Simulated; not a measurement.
# YS, PBE: a self-consistent calculation at fixed positions

Program: an electronic-structure code (development build), plane waves with its own PAW datasets. The cell matches entry 1539528 of the Crystallography Open Database, at 0.989 times its volume per atom.

## Input

Lengths are in Å, energies in eV and positions fractional. Keys for the starting density, mixing and convergence are left out.

```yaml
crystal:
  lattice:
    - [0.0, 2.733207, 2.733207]
    - [2.733207, 0.0, 2.733207]
    - [2.733207, 2.733207, 0.0]
  atoms:
    - { symbol: "Y", position: [0.5, 0.5, 0.5] }
    - { symbol: S, position: [0.0, 0.0, 0.0] }
kpoints:
  mp_grid: { grid: [6, 6, 6], shift: [0.0, 0.0, 0.0] }
magnetization:
  spin_polarized: false
scf:
  occupations: { method: fermi_dirac }
  lower_state_search: "off"
hamiltonian:
  pseudopotentials: { kind: paw }
  xc: pbe
basis:
  ecutwfc: 420
```

## Result

- Free energy: -4754.8113 eV per cell, -2377.4056 eV per atom (its zero depends on the PAW datasets)
- Energy extrapolated to zero smearing: -4754.8029 eV per cell
- Valence electrons: 17
- k-points at the start of the run: 16
- Spin: not polarised

Electrons near each atom are the smooth valence density's integral over a sphere (radii in Å: Y 1.40, S 1.32). The spheres may overlap, only waves up to 11 Å⁻¹ are summed, and the values aren't ionic charges.

| Atom | Electrons |
|---|---|
| Y 1 | 9.00 |
| S 2 | 5.55 |

Long-wave Fourier components of the smooth valence density, as its integral over the cell times exp(-iG·r), in electrons:

| h k l | d, Å | Re | Im |
|---|---|---|---|
| 0 0 1 | 3.156 | -2.67 | 0.00 |
| 0 1 0 | 3.156 | -2.67 | 0.00 |
| 1 0 0 | 3.156 | -2.67 | 0.00 |
| 1 1 1 | 3.156 | -2.67 | 0.00 |
| 0 1 1 | 2.733 | 6.91 | 0.00 |
| 1 0 1 | 2.733 | 6.91 | 0.00 |
| 1 1 0 | 2.733 | 6.91 | 0.00 |
| 0 1 -1 | 1.933 | 3.31 | 0.00 |
| 1 0 -1 | 1.933 | 3.31 | 0.00 |
| 1 1 2 | 1.933 | 3.31 | 0.00 |
| 1 2 1 | 1.933 | 3.31 | 0.00 |
| 1 -1 0 | 1.933 | 3.31 | 0.00 |
| 2 1 1 | 1.933 | 3.31 | 0.00 |
| 0 1 2 | 1.648 | -1.60 | 0.00 |

This state isn't known to be the ground state.
